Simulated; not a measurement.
# As2Cd2Ca, PBE0: a self-consistent calculation at fixed positions

Program: an electronic-structure code (development build), plane waves with its own PAW datasets. The cell is strained, with displaced atoms. It was generated, and needn't be a real material.

## Input

Lengths are in Å, energies in eV and positions fractional. Keys for the starting density, mixing and convergence are left out.

```yaml
crystal:
  lattice:
    - [4.53431, -0.008894, -0.002771]
    - [-2.274857, 3.895285, 0.010683]
    - [-0.004534, 0.017564, 7.301937]
  atoms:
    - { symbol: As, position: [0.360607, 0.676523, 0.245084] }
    - { symbol: As, position: [0.667852, 0.353355, 0.755909] }
    - { symbol: Cd, position: [0.32557, 0.630661, 0.666482] }
    - { symbol: Cd, position: [0.656824, 0.311184, 0.371126] }
    - { symbol: Ca, position: [0.981546, 0.995153, 0.995582] }
kpoints:
  mp_grid: { grid: [3, 3, 2], shift: [0, 0, 0] }
magnetization:
  spin_polarized: false
scf:
  occupations: { method: gaussian, width: 0.028 }
hamiltonian:
  pseudopotentials: { kind: paw }
  xc: pbe0
basis:
  ecutwfc: 420
```

## Result

The hybrid ran on the mesh above. Its free energy and density were then corrected to a 5×5×3 mesh, by adding the change that a PBE run showed between the two meshes.

- Free energy: -28050.4080 eV per cell, -5610.0816 eV per atom (its zero depends on the PAW datasets)
- Valence electrons: 80
- k-points at the start of the run: 10
- Spin: not polarised

Electrons near each atom are the smooth valence density's integral over a sphere (radii in Å: As 1.40, Cd 1.40, Ca 1.40). The spheres may overlap, only waves up to 11 Å⁻¹ are summed, and the values aren't ionic charges.

| Atom | Electrons |
|---|---|
| As 1 | 14.06 |
| As 2 | 14.17 |
| Cd 3 | 18.73 |
| Cd 4 | 18.69 |
| Ca 5 | 8.32 |

Long-wave Fourier components of the smooth valence density, as its integral over the cell times exp(-iG·r), in electrons:

| h k l | d, Å | Re | Im |
|---|---|---|---|
| 0 0 1 | 7.302 | -12.3 | 2.77 |
| 1 -1 0 | 3.924 | -16.8 | 2.31 |
| 1 0 0 | 3.911 | -22.4 | 1.15 |
| 0 1 0 | 3.891 | -22.0 | -1.64 |
| 0 0 2 | 3.651 | -24.4 | 2.51 |
| 1 -1 -1 | 3.462 | 14.5 | -0.05 |
| 1 -1 1 | 3.452 | 13.6 | 3.85 |
| 1 0 1 | 3.450 | 16.6 | 0.78 |
| 1 0 -1 | 3.446 | 12.5 | -2.93 |
| 0 1 1 | 3.441 | 14.0 | -2.07 |
| 0 1 -1 | 3.427 | 14.9 | 10.4 |
| 1 -1 -2 | 2.678 | -6.65 | -1.73 |
| 1 0 2 | 2.671 | -2.29 | 3.00 |
| 0 1 2 | 2.669 | 39.5 | -1.89 |

This state isn't known to be the ground state.
